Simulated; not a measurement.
# Tl3Br3P, r2SCAN: a self-consistent calculation at fixed positions

Program: an electronic-structure code (development build), plane waves with its own PAW datasets. The cell is a known structure type with other elements put in, at an estimated volume. It was generated, and needn't be a real material.

## Input

Lengths are in Å, energies in eV and positions fractional. Keys for the starting density, mixing and convergence are left out.

```yaml
crystal:
  lattice:
    - [5.115819, 2.953616, 2.451312]
    - [-5.115819, 2.953616, 2.451312]
    - [0.0, -5.907241, 2.451312]
  atoms:
    - { symbol: Tl, position: [0.2052, 0.2052, 0.5896] }
    - { symbol: Tl, position: [0.5896, 0.2052, 0.2052] }
    - { symbol: Tl, position: [0.2052, 0.5896, 0.2052] }
    - { symbol: Br, position: [0.6532, 0.6532, 0.0376] }
    - { symbol: Br, position: [0.0376, 0.6532, 0.6532] }
    - { symbol: Br, position: [0.6532, 0.0376, 0.6532] }
    - { symbol: P, position: [0.745, 0.745, 0.745] }
kpoints:
  mp_grid: { grid: [3, 3, 3], shift: [0.5, 0.5, 0.5] }
magnetization:
  spin_polarized: false
scf:
  occupations: { method: fermi_dirac, width: 0.1311 }
  lower_state_search: "off"
hamiltonian:
  pseudopotentials: { kind: paw }
  xc: r2scan
basis:
  ecutwfc: 500
```

## Result

- Free energy: -43513.9843 eV per cell, -6216.2835 eV per atom (its zero depends on the PAW datasets)
- Energy extrapolated to zero smearing: -43513.9114 eV per cell
- Valence electrons: 65
- k-points at the start of the run: 6
- Spin: not polarised

Electrons near each atom are the smooth valence density's integral over a sphere (radii in Å: Tl 1.40, Br 1.40, P 1.39). The spheres may overlap, only waves up to 11 Å⁻¹ are summed, and the values aren't ionic charges.

| Atom | Electrons |
|---|---|
| Tl 1 | 11.15 |
| Tl 2 | 11.15 |
| Tl 3 | 11.15 |
| Br 4 | 6.17 |
| Br 5 | 6.17 |
| Br 6 | 6.17 |
| P 7 | 4.60 |

Long-wave Fourier components of the smooth valence density, as its integral over the cell times exp(-iG·r), in electrons:

| h k l | d, Å | Re | Im |
|---|---|---|---|
| 0 0 1 | 5.659 | -4.10 | -3.33 |
| 0 1 0 | 5.659 | -4.10 | -3.33 |
| 1 0 0 | 5.659 | -4.10 | -3.33 |
| 1 0 -1 | 5.116 | -4.02 | 0.00 |
| 1 -1 0 | 5.116 | -4.02 | 0.00 |
| 0 1 -1 | 5.116 | -4.02 | 0.00 |
| 1 1 -1 | 3.795 | -3.45 | 13.4 |
| 1 -1 1 | 3.795 | -3.45 | 13.4 |
| 1 -1 -1 | 3.795 | -3.45 | -13.4 |
| 1 1 0 | 3.396 | -7.97 | 13.8 |
| 0 1 1 | 3.396 | -7.97 | 13.8 |
| 1 0 1 | 3.396 | -7.97 | 13.8 |
| 0 2 -1 | 3.048 | 7.16 | 0.64 |
| 1 0 -2 | 3.048 | 7.16 | -0.64 |

This state isn't known to be the ground state.
